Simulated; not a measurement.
# Pt4Y2, r2SCAN: a self-consistent calculation at fixed positions

Program: an electronic-structure code (development build), plane waves with its own PAW datasets. The cell is a slab in vacuum. It was generated, and needn't be a real material.

## Input

Lengths are in Å, energies in eV and positions fractional. Keys for the starting density, mixing and convergence are left out.

```yaml
crystal:
  lattice:
    - [5.229177, 0.0, 0.0]
    - [0.00288, -5.449805, 0.0]
    - [0.0, 0.0, 15.195625]
  atoms:
    - { symbol: Pt, position: [0.572747, 0.689769, 0.036828] }
    - { symbol: Pt, position: [0.294125, 0.924601, 0.158267] }
    - { symbol: Pt, position: [0.81243, 0.96858, 0.148061] }
    - { symbol: Pt, position: [0.566023, 0.211165, 0.030468] }
    - { symbol: "Y", position: [0.530393, 0.418003, 0.214522] }
    - { symbol: "Y", position: [0.067488, 0.409606, 0.0846] }
kpoints:
  mp_grid: { grid: [4, 4, 1], shift: [0.0, 0.5, 0.0] }
magnetization:
  spin_polarized: false
scf:
  occupations: { method: fermi_dirac }
  lower_state_search: "off"
hamiltonian:
  pseudopotentials: { kind: paw }
  xc: r2scan
basis:
  ecutwfc: 500
```

## Result

- Free energy: -57866.9038 eV per cell, -9644.4840 eV per atom (its zero depends on the PAW datasets)
- Energy extrapolated to zero smearing: -57866.8136 eV per cell
- Valence electrons: 94
- k-points at the start of the run: 8
- Spin: not polarised

Electrons near each atom are the smooth valence density's integral over a sphere (radii in Å: Pt 1.40, Y 1.40). The spheres may overlap, only waves up to 11 Å⁻¹ are summed, and the values aren't ionic charges.

| Atom | Electrons |
|---|---|
| Pt 1 | 16.99 |
| Pt 2 | 17.01 |
| Pt 3 | 17.10 |
| Pt 4 | 17.02 |
| Y 5 | 8.74 |
| Y 6 | 8.80 |

Long-wave Fourier components of the smooth valence density, as its integral over the cell times exp(-iG·r), in electrons:

| h k l | d, Å | Re | Im |
|---|---|---|---|
| 0 0 1 | 15.196 | 66.2 | -51.9 |
| 0 0 2 | 7.598 | 14.7 | -57.1 |
| 0 1 0 | 5.450 | 12.8 | 0.90 |
| 1 0 0 | 5.229 | -26.2 | 10.3 |
| 0 1 1 | 5.130 | 9.28 | -12.4 |
| 0 1 -1 | 5.130 | 4.17 | 12.6 |
| 0 0 3 | 5.065 | -10.3 | -26.9 |
| 1 0 1 | 4.945 | -19.4 | 18.4 |
| 1 0 -1 | 4.945 | -22.2 | 2.08 |
| 0 1 2 | 4.428 | -4.02 | -18.5 |
| 0 1 -2 | 4.428 | -12.2 | 12.3 |
| 1 0 2 | 4.308 | -10.7 | 16.2 |
| 1 0 -2 | 4.308 | -16.7 | 3.68 |
| 0 0 4 | 3.799 | -1.83 | -3.02 |

This state isn't known to be the ground state.
